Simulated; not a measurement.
# HfRuSn, PBE: a self-consistent calculation at fixed positions

Program: an electronic-structure code (development build), plane waves with its own PAW datasets. The cell is a known structure type with other elements put in, then strained and with its atoms displaced. It was generated, and needn't be a real material.

## Input

Lengths are in Å, energies in eV and positions fractional. Keys for the starting density, mixing and convergence are left out.

```yaml
crystal:
  lattice:
    - [-0.011594, 3.059405, 3.050466]
    - [3.032611, 0.004279, 3.034592]
    - [3.028451, 3.039372, 0.008439]
  atoms:
    - { symbol: Hf, position: [0.005128, 0.979107, 0.006624] }
    - { symbol: Ru, position: [0.482704, 0.50879, 0.509448] }
    - { symbol: Sn, position: [0.241946, 0.239438, 0.268722] }
kpoints:
  mp_grid: { grid: [5, 5, 5], shift: [0.0, 0.0, 0.5] }
magnetization:
  spin_polarized: false
scf:
  occupations: { method: fermi_dirac }
  lower_state_search: "off"
hamiltonian:
  pseudopotentials: { kind: paw }
  xc: pbe
basis:
  ecutwfc: 420
```

## Result

- Free energy: -27622.6205 eV per cell, -9207.5402 eV per atom (its zero depends on the PAW datasets)
- Energy extrapolated to zero smearing: -27622.5603 eV per cell
- Valence electrons: 56
- k-points at the start of the run: 63
- Spin: not polarised

Electrons near each atom are the smooth valence density's integral over a sphere (radii in Å: Hf 1.40, Ru 1.40, Sn 1.40). The spheres may overlap, only waves up to 11 Å⁻¹ are summed, and the values aren't ionic charges.

| Atom | Electrons |
|---|---|
| Hf 1 | 24.20 |
| Ru 2 | 15.30 |
| Sn 3 | 13.05 |

Long-wave Fourier components of the smooth valence density, as its integral over the cell times exp(-iG·r), in electrons:

| h k l | d, Å | Re | Im |
|---|---|---|---|
| 1 0 0 | 3.529 | 8.60 | -11.1 |
| 1 1 1 | 3.511 | 8.03 | 10.4 |
| 0 1 0 | 3.505 | 8.51 | -6.06 |
| 0 0 1 | 3.498 | 6.95 | -9.27 |
| 1 0 1 | 3.047 | 19.0 | -0.25 |
| 1 1 0 | 3.038 | 18.9 | 1.28 |
| 0 1 1 | 3.036 | 18.9 | 0.88 |
| 2 1 1 | 2.160 | 25.4 | 1.29 |
| 1 -1 0 | 2.156 | 25.1 | -1.17 |
| 1 0 -1 | 2.150 | 25.1 | 2.17 |
| 1 1 2 | 2.145 | 25.2 | -0.89 |
| 1 2 1 | 2.145 | 25.0 | 2.44 |
| 0 1 -1 | 2.143 | 24.9 | 3.32 |
| 2 0 1 | 1.843 | 6.11 | 2.60 |

This state isn't known to be the ground state.
